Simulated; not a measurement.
# Cd6Ni8, LDA: a self-consistent calculation at fixed positions

Program: an electronic-structure code (development build), plane waves with its own PAW datasets. The cell is a known structure type with other elements put in, at an estimated volume. It was generated, and needn't be a real material.

## Input

Lengths are in Å, energies in eV and positions fractional. Keys for the starting density, mixing and convergence are left out.

```yaml
crystal:
  lattice:
    - [0.0, 5.0434, 5.0434]
    - [5.0434, 0.0, 5.0434]
    - [5.0434, 5.0434, 0.0]
  atoms:
    - { symbol: Cd, position: [0.125, 0.125, 0.125] }
    - { symbol: Cd, position: [0.875, 0.875, 0.875] }
    - { symbol: Cd, position: [0.5, 0.5, 0.5] }
    - { symbol: Cd, position: [0.0, 0.5, 0.5] }
    - { symbol: Cd, position: [0.5, 0.5, 0.0] }
    - { symbol: Cd, position: [0.5, 0.0, 0.5] }
    - { symbol: Ni, position: [0.2549, 0.2549, 0.2549] }
    - { symbol: Ni, position: [0.2647, 0.7451, 0.7451] }
    - { symbol: Ni, position: [0.2549, 0.2549, 0.7353] }
    - { symbol: Ni, position: [0.7451, 0.2647, 0.7451] }
    - { symbol: Ni, position: [0.7353, 0.2549, 0.2549] }
    - { symbol: Ni, position: [0.7451, 0.7451, 0.7451] }
    - { symbol: Ni, position: [0.2549, 0.7353, 0.2549] }
    - { symbol: Ni, position: [0.7451, 0.7451, 0.2647] }
kpoints:
  mp_grid: { grid: [3, 3, 3], shift: [0.0, 0.0, 0.0] }
magnetization:
  spin_polarized: false
scf:
  occupations: { method: cold, width: 0.1995 }
  lower_state_search: "off"
hamiltonian:
  pseudopotentials: { kind: paw }
  xc: lda
basis:
  ecutwfc: 420
```

## Result

- Free energy: -94878.5838 eV per cell, -6777.0417 eV per atom (its zero depends on the PAW datasets)
- Energy extrapolated to zero smearing: -94878.7623 eV per cell
- Valence electrons: 264
- k-points at the start of the run: 4
- Spin: not polarised

Electrons near each atom are the smooth valence density's integral over a sphere (radii in Å: Cd 1.40, Ni 1.38). The spheres may overlap, only waves up to 11 Å⁻¹ are summed, and the values aren't ionic charges.

| Atom | Electrons |
|---|---|
| Cd 1 | 19.20 |
| Cd 2 | 19.20 |
| Cd 3 | 19.08 |
| Cd 4 | 19.08 |
| Cd 5 | 19.08 |
| Cd 6 | 19.08 |
| Ni 7 | 17.60 |
| Ni 8 | 17.60 |
| Ni 9 | 17.60 |
| Ni 10 | 17.60 |
| Ni 11 | 17.60 |
| Ni 12 | 17.60 |
| Ni 13 | 17.60 |
| Ni 14 | 17.60 |

Long-wave Fourier components of the smooth valence density, as its integral over the cell times exp(-iG·r), in electrons:

| h k l | d, Å | Re | Im |
|---|---|---|---|
| 0 1 0 | 5.824 | -16.5 | 0.00 |
| 1 0 0 | 5.824 | -16.5 | 0.00 |
| 0 0 1 | 5.824 | -16.5 | 0.00 |
| 1 1 1 | 5.824 | 16.5 | 0.00 |
| 1 -1 0 | 3.566 | 30.2 | 0.00 |
| 0 1 -1 | 3.566 | 30.2 | 0.00 |
| 1 0 -1 | 3.566 | 30.2 | 0.00 |
| 1 2 1 | 3.566 | -30.2 | 0.00 |
| 2 1 1 | 3.566 | -30.2 | 0.00 |
| 1 1 2 | 3.566 | -30.2 | 0.00 |
| 0 2 1 | 3.041 | -44.5 | 0.00 |
| 1 2 0 | 3.041 | -44.5 | 0.00 |
| 1 -1 1 | 3.041 | 44.5 | 0.00 |
| 1 -1 -1 | 3.041 | 44.5 | 0.00 |

This state isn't known to be the ground state.
